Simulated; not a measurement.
# Na2Sn2, PBE: a self-consistent calculation at fixed positions

Program: an electronic-structure code (development build), plane waves with its own PAW datasets. The cell is a known structure type with other elements put in, then strained and with its atoms displaced. It was generated, and needn't be a real material.

## Input

Lengths are in Å, energies in eV and positions fractional. Keys for the starting density, mixing and convergence are left out.

```yaml
crystal:
  lattice:
    - [4.736325, -4.4e-05, -0.000266]
    - [2.368215, -5.64613, -0.001587]
    - [0.000238, -0.001088, -4.228858]
  atoms:
    - { symbol: Na, position: [0.173065, 0.722234, 0.662708] }
    - { symbol: Na, position: [0.849025, 0.236274, 0.250674] }
    - { symbol: Sn, position: [0.477274, 0.138608, 0.728485] }
    - { symbol: Sn, position: [0.611756, 0.820934, 0.244421] }
kpoints:
  mp_grid: { grid: [4, 3, 4], shift: [0.0, 0.0, 0.0] }
magnetization:
  spin_polarized: false
scf:
  occupations: { method: fermi_dirac }
  lower_state_search: "off"
hamiltonian:
  pseudopotentials: { kind: paw }
  xc: pbe
basis:
  ecutwfc: 420
```

## Result

- Free energy: -15021.4037 eV per cell, -3755.3509 eV per atom (its zero depends on the PAW datasets)
- Energy extrapolated to zero smearing: -15021.3696 eV per cell
- Valence electrons: 46
- k-points at the start of the run: 26
- Spin: not polarised

Electrons near each atom are the smooth valence density's integral over a sphere (radii in Å: Na 1.40, Sn 1.40). The spheres may overlap, only waves up to 11 Å⁻¹ are summed, and the values aren't ionic charges.

| Atom | Electrons |
|---|---|
| Na 1 | 8.30 |
| Na 2 | 8.32 |
| Sn 3 | 12.33 |
| Sn 4 | 12.33 |

Long-wave Fourier components of the smooth valence density, as the integral over the cell of the density times exp(-iG·r), in electrons:

| h k l | d, Å | Re | Im |
|---|---|---|---|
| 0 1 0 | 5.646 | 11.9 | 1.52 |
| 1 1 0 | 4.368 | -5.08 | 3.47 |
| 1 0 0 | 4.368 | -10.6 | 4.78 |
| 0 0 1 | 4.229 | -4.97 | -1.19 |
| 0 1 1 | 3.386 | 2.14 | -2.10 |
| 0 1 -1 | 3.384 | -2.21 | -2.57 |
| 1 1 1 | 3.039 | -17.9 | -2.77 |
| 1 0 -1 | 3.038 | -17.7 | 6.44 |
| 1 0 1 | 3.038 | 16.2 | 0.35 |
| 1 1 -1 | 3.038 | 13.5 | -3.17 |
| 1 2 0 | 2.947 | -7.62 | -1.49 |
| 1 -1 0 | 2.947 | -13.4 | 3.22 |
| 0 2 0 | 2.823 | -18.5 | -4.90 |
| 1 2 1 | 2.418 | -19.6 | -4.04 |

This state isn't known to be the ground state.
